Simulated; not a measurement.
# MnFe2Ga, r2SCAN with spin-orbit coupling: a self-consistent calculation at fixed positions

Program: an electronic-structure code (development build), plane waves with its own PAW datasets. The cell is a known structure type with other elements put in, at an estimated volume. It was generated, and needn't be a real material.

## Input

Lengths are in Å, energies in eV and positions fractional. Keys for the starting density, mixing and convergence are left out.

```yaml
crystal:
  lattice:
    - [0.0, 2.869908, 2.869908]
    - [2.869908, 0.0, 2.869908]
    - [2.869908, 2.869908, 0.0]
  atoms:
    - { symbol: Mn, position: [0.0, 0.0, 0.0] }
    - { symbol: Fe, position: [0.25, 0.25, 0.25] }
    - { symbol: Fe, position: [0.75, 0.75, 0.75] }
    - { symbol: Ga, position: [0.5, 0.5, 0.5] }
kpoints:
  mp_grid: { grid: [5, 5, 5], shift: [0.0, 0.0, 0.0] }
magnetization:
  noncollinear: true
  spin_orbit: true
scf:
  occupations: { method: fermi_dirac, width: 0.0263 }
hamiltonian:
  pseudopotentials: { kind: paw_fr }
  xc: r2scan
basis:
  ecutwfc: 500
```

## Result

- Free energy: -16657.8986 eV per cell, -4164.4746 eV per atom (its zero depends on the PAW datasets)
- Energy extrapolated to zero smearing: -16657.8905 eV per cell
- Valence electrons: 60
- k-points at the start of the run: 10
- Spin: spinor wavefunctions, with every site's spin moment under 0.01 μB

Electrons near each atom are the smooth valence density's integral over a sphere (radii in Å: Mn 1.40, Fe 1.40, Ga 1.40). The spheres may overlap, only waves up to 11 Å⁻¹ are summed, and the values aren't ionic charges.

| Atom | Electrons |
|---|---|
| Mn 1 | 14.76 |
| Fe 2 | 15.99 |
| Fe 3 | 15.99 |
| Ga 4 | 12.57 |

Long-wave Fourier components of the smooth valence density, as its integral over the cell times exp(-iG·r), in electrons:

| h k l | d, Å | Re | Im |
|---|---|---|---|
| 0 0 1 | 3.314 | 1.43 | 0.00 |
| 0 1 0 | 3.314 | 1.43 | 0.00 |
| 1 0 0 | 3.314 | 1.43 | 0.00 |
| 1 1 1 | 3.314 | 1.43 | 0.00 |
| 0 1 1 | 2.870 | -3.35 | 0.00 |
| 1 0 1 | 2.870 | -3.35 | 0.00 |
| 1 1 0 | 2.870 | -3.35 | 0.00 |
| 0 1 -1 | 2.029 | 31.5 | 0.00 |
| 1 0 -1 | 2.029 | 31.5 | 0.00 |
| 1 1 2 | 2.029 | 31.5 | 0.00 |
| 1 -1 0 | 2.029 | 31.5 | 0.00 |
| 1 2 1 | 2.029 | 31.5 | 0.00 |
| 2 1 1 | 2.029 | 31.5 | 0.00 |
| 0 1 2 | 1.731 | 0.14 | 0.00 |

A later search on this cell and these settings reached a state 442 meV per atom lower, so the state above isn't the ground state.
